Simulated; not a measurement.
# YTaBa2O6, a composed functional: a self-consistent calculation at fixed positions

Program: an electronic-structure code (development build), plane waves with its own PAW datasets. The cell is strained, with displaced atoms. It was generated, and needn't be a real material.

## Input

Lengths are in Å, energies in eV and positions fractional. Keys for the starting density, mixing and convergence are left out.

```yaml
crystal:
  lattice:
    - [-0.031624, 4.242495, 4.190396]
    - [4.397197, -0.170863, 4.329635]
    - [4.16104, 4.145577, 0.065294]
  atoms:
    - { symbol: "Y", position: [0.997468, 0.990431, 0.02296] }
    - { symbol: Ta, position: [0.49937, 0.501622, 0.501164] }
    - { symbol: Ba, position: [0.253754, 0.245471, 0.256809] }
    - { symbol: Ba, position: [0.733415, 0.749037, 0.747249] }
    - { symbol: O, position: [0.745511, 0.257115, 0.271369] }
    - { symbol: O, position: [0.244905, 0.749249, 0.251026] }
    - { symbol: O, position: [0.241776, 0.760108, 0.74773] }
    - { symbol: O, position: [0.752775, 0.25156, 0.74454] }
    - { symbol: O, position: [0.256182, 0.249924, 0.747416] }
    - { symbol: O, position: [0.734829, 0.71124, 0.276647] }
kpoints:
  mp_grid: { grid: [4, 4, 4], shift: [0.0, 0.0, 0.5] }
magnetization:
  spin_polarized: false
scf:
  occupations: { method: fermi_dirac }
  lower_state_search: "off"
hamiltonian:
  pseudopotentials: { kind: paw }
  xc: { exchange: rpw86, correlation: pbe }
basis:
  ecutwfc: 420
```

## Result

- Free energy: -29358.0413 eV per cell, -2935.8041 eV per atom (its zero depends on the PAW datasets)
- Energy extrapolated to zero smearing: -29358.0413 eV per cell
- Valence electrons: 80
- k-points at the start of the run: 32
- Spin: not polarised

Electrons near each atom are the smooth valence density's integral over a sphere (radii in Å: Y 1.40, Ta 1.40, Ba 1.40, O 0.95). The spheres may overlap, only waves up to 11 Å⁻¹ are summed, and the values aren't ionic charges.

| Atom | Electrons |
|---|---|
| Y 1 | 9.35 |
| Ta 2 | 11.47 |
| Ba 3 | 7.34 |
| Ba 4 | 7.34 |
| O 5 | 5.71 |
| O 6 | 5.73 |
| O 7 | 5.68 |
| O 8 | 5.68 |
| O 9 | 5.70 |
| O 10 | 5.78 |

Long-wave Fourier components of the smooth valence density, as the integral over the cell of the density times exp(-iG·r), in electrons:

| h k l | d, Å | Re | Im |
|---|---|---|---|
| 0 1 0 | 5.136 | -2.78 | 0.35 |
| 1 0 0 | 4.917 | -2.68 | -0.01 |
| 1 1 1 | 4.872 | -2.31 | -0.39 |
| 0 0 1 | 4.773 | -4.02 | -0.82 |
| 0 1 1 | 4.285 | 15.6 | 1.04 |
| 1 0 1 | 4.273 | 15.4 | -2.22 |
| 1 1 0 | 4.223 | 15.8 | -1.83 |
| 1 -1 0 | 3.124 | 10.1 | -1.86 |
| 1 2 1 | 3.082 | 10.4 | -0.20 |
| 0 1 -1 | 3.027 | 9.79 | -0.30 |
| 2 1 1 | 2.981 | 9.31 | -1.26 |
| 1 0 -1 | 2.939 | 9.17 | -0.64 |
| 1 1 2 | 2.936 | 9.01 | -0.12 |
| 0 2 1 | 2.664 | -1.62 | -0.23 |

This state isn't known to be the ground state.
